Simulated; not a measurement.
# Nb4N4, PBE0: a self-consistent calculation at fixed positions

Program: an electronic-structure code (development build), plane waves with its own PAW datasets. The cell is strained, with displaced atoms. It was generated, and needn't be a real material.

## Input

Lengths are in Å, energies in eV and positions fractional. Keys for the starting density, mixing and convergence are left out.

```yaml
crystal:
  lattice:
    - [-2.200806, 0.010303, 2.204247]
    - [2.21012, -4.41199, 2.192954]
    - [2.173761, 4.396237, 2.197809]
  atoms:
    - { symbol: Nb, position: [0.999892, 0.238477, 0.749274] }
    - { symbol: Nb, position: [0.011445, 0.767144, 0.251849] }
    - { symbol: Nb, position: [0.510642, 0.268795, 0.284485] }
    - { symbol: Nb, position: [0.504609, 0.746338, 0.754776] }
    - { symbol: "N", position: [0.037449, 0.966119, 0.988126] }
    - { symbol: "N", position: [0.016387, 0.480669, 0.4912] }
    - { symbol: "N", position: [0.526779, 0.98578, 0.510673] }
    - { symbol: "N", position: [0.530554, 0.475042, 0.016501] }
kpoints:
  mp_grid: { grid: [4, 2, 2], shift: [0, 0, 0] }
magnetization:
  spin_polarized: false
scf:
  occupations: { method: fermi_dirac }
hamiltonian:
  pseudopotentials: { kind: paw }
  xc: pbe0
basis:
  ecutwfc: 420
```

## Result

The hybrid ran on the mesh above. Its free energy and density were then corrected to a 6×4×4 mesh, by adding the change that a PBE run showed between the two meshes.

- Free energy: -19758.7683 eV per cell, -2469.8460 eV per atom (its zero depends on the PAW datasets)
- Valence electrons: 72
- k-points at the start of the run: 12
- Spin: not polarised

Electrons near each atom are the smooth valence density's integral over a sphere (radii in Å: Nb 1.40, N 1.02). The spheres may overlap, only waves up to 11 Å⁻¹ are summed, and the values aren't ionic charges.

| Atom | Electrons |
|---|---|
| Nb 1 | 11.72 |
| Nb 2 | 11.76 |
| Nb 3 | 11.89 |
| Nb 4 | 11.80 |
| N 5 | 5.15 |
| N 6 | 5.18 |
| N 7 | 5.16 |
| N 8 | 5.08 |

Long-wave Fourier components of the smooth valence density, as its integral over the cell times exp(-iG·r), in electrons:

| h k l | d, Å | Re | Im |
|---|---|---|---|
| 0 1 0 | 5.085 | 0.36 | 0.13 |
| 0 0 1 | 5.060 | -2.06 | 0.17 |
| 0 1 -1 | 4.404 | 0.15 | 0.83 |
| 1 0 0 | 3.115 | -0.02 | 0.26 |
| 0 1 1 | 3.102 | 0.14 | 3.47 |
| 0 2 -1 | 2.659 | -2.91 | 1.05 |
| 1 -1 0 | 2.659 | 0.98 | -0.95 |
| 1 0 1 | 2.659 | 0.80 | -0.37 |
| 1 1 0 | 2.653 | 2.59 | -0.18 |
| 0 1 -2 | 2.649 | -2.11 | -0.54 |
| 1 0 -1 | 2.647 | 1.10 | -0.44 |
| 1 -1 1 | 2.551 | -10.9 | -2.29 |
| 0 2 0 | 2.542 | -10.4 | 4.88 |
| 1 1 -1 | 2.535 | -10.1 | 0.01 |

This state isn't known to be the ground state.
